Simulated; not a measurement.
# In2Tl4, r2SCAN: a self-consistent calculation at fixed positions

Program: an electronic-structure code (development build), plane waves with its own PAW datasets. The cell is a known structure type with other elements put in, then strained and with its atoms displaced. It was generated, and needn't be a real material.

## Input

Lengths are in Å, energies in eV and positions fractional. Keys for the starting density, mixing and convergence are left out.

```yaml
crystal:
  lattice:
    - [4.080507, 0.050891, 0.038468]
    - [-1.99618, 3.329266, 0.044877]
    - [0.124022, 0.238674, 12.693409]
  atoms:
    - { symbol: In, position: [0.27348, 0.606801, 0.005338] }
    - { symbol: In, position: [0.746946, 0.392314, 0.484817] }
    - { symbol: Tl, position: [0.347125, 0.662491, 0.38956] }
    - { symbol: Tl, position: [0.579945, 0.185277, 0.883489] }
    - { symbol: Tl, position: [0.010335, 0.981954, 0.633478] }
    - { symbol: Tl, position: [0.990036, 0.930512, 0.127579] }
kpoints:
  mp_grid: { grid: [5, 5, 2], shift: [0.0, 0.0, 0.5] }
magnetization:
  spin_polarized: false
scf:
  occupations: { method: fermi_dirac }
  lower_state_search: "off"
hamiltonian:
  pseudopotentials: { kind: paw }
  xc: r2scan
basis:
  ecutwfc: 500
```

## Result

- Free energy: -57053.8171 eV per cell, -9508.9695 eV per atom (its zero depends on the PAW datasets)
- Energy extrapolated to zero smearing: -57053.7590 eV per cell
- Valence electrons: 78
- k-points at the start of the run: 25
- Spin: not polarised

Electrons near each atom are the smooth valence density's integral over a sphere (radii in Å: In 1.40, Tl 1.40). The spheres may overlap, only waves up to 11 Å⁻¹ are summed, and the values aren't ionic charges.

| Atom | Electrons |
|---|---|
| In 1 | 11.82 |
| In 2 | 11.82 |
| Tl 3 | 11.54 |
| Tl 4 | 11.44 |
| Tl 5 | 11.29 |
| Tl 6 | 11.40 |

Long-wave Fourier components of the smooth valence density, as its integral over the cell times exp(-iG·r), in electrons:

| h k l | d, Å | Re | Im |
|---|---|---|---|
| 0 0 1 | 12.685 | 0.08 | -0.94 |
| 0 0 2 | 6.343 | 23.9 | 1.21 |
| 0 0 3 | 4.228 | 0.08 | -5.05 |
| 1 0 0 | 3.524 | 3.02 | -2.64 |
| 1 -1 0 | 3.446 | -3.63 | -1.29 |
| 1 0 1 | 3.427 | -7.92 | -9.73 |
| 1 0 -1 | 3.365 | 2.77 | -6.68 |
| 0 1 0 | 3.352 | 0.74 | 3.57 |
| 1 -1 -1 | 3.329 | -7.58 | 4.65 |
| 1 -1 1 | 3.323 | 4.88 | 2.69 |
| 0 1 1 | 3.271 | 15.0 | 7.67 |
| 0 1 -1 | 3.211 | -5.01 | -4.22 |
| 0 0 4 | 3.171 | -13.2 | 8.08 |
| 1 0 2 | 3.128 | -3.39 | -25.4 |

This state isn't known to be the ground state.
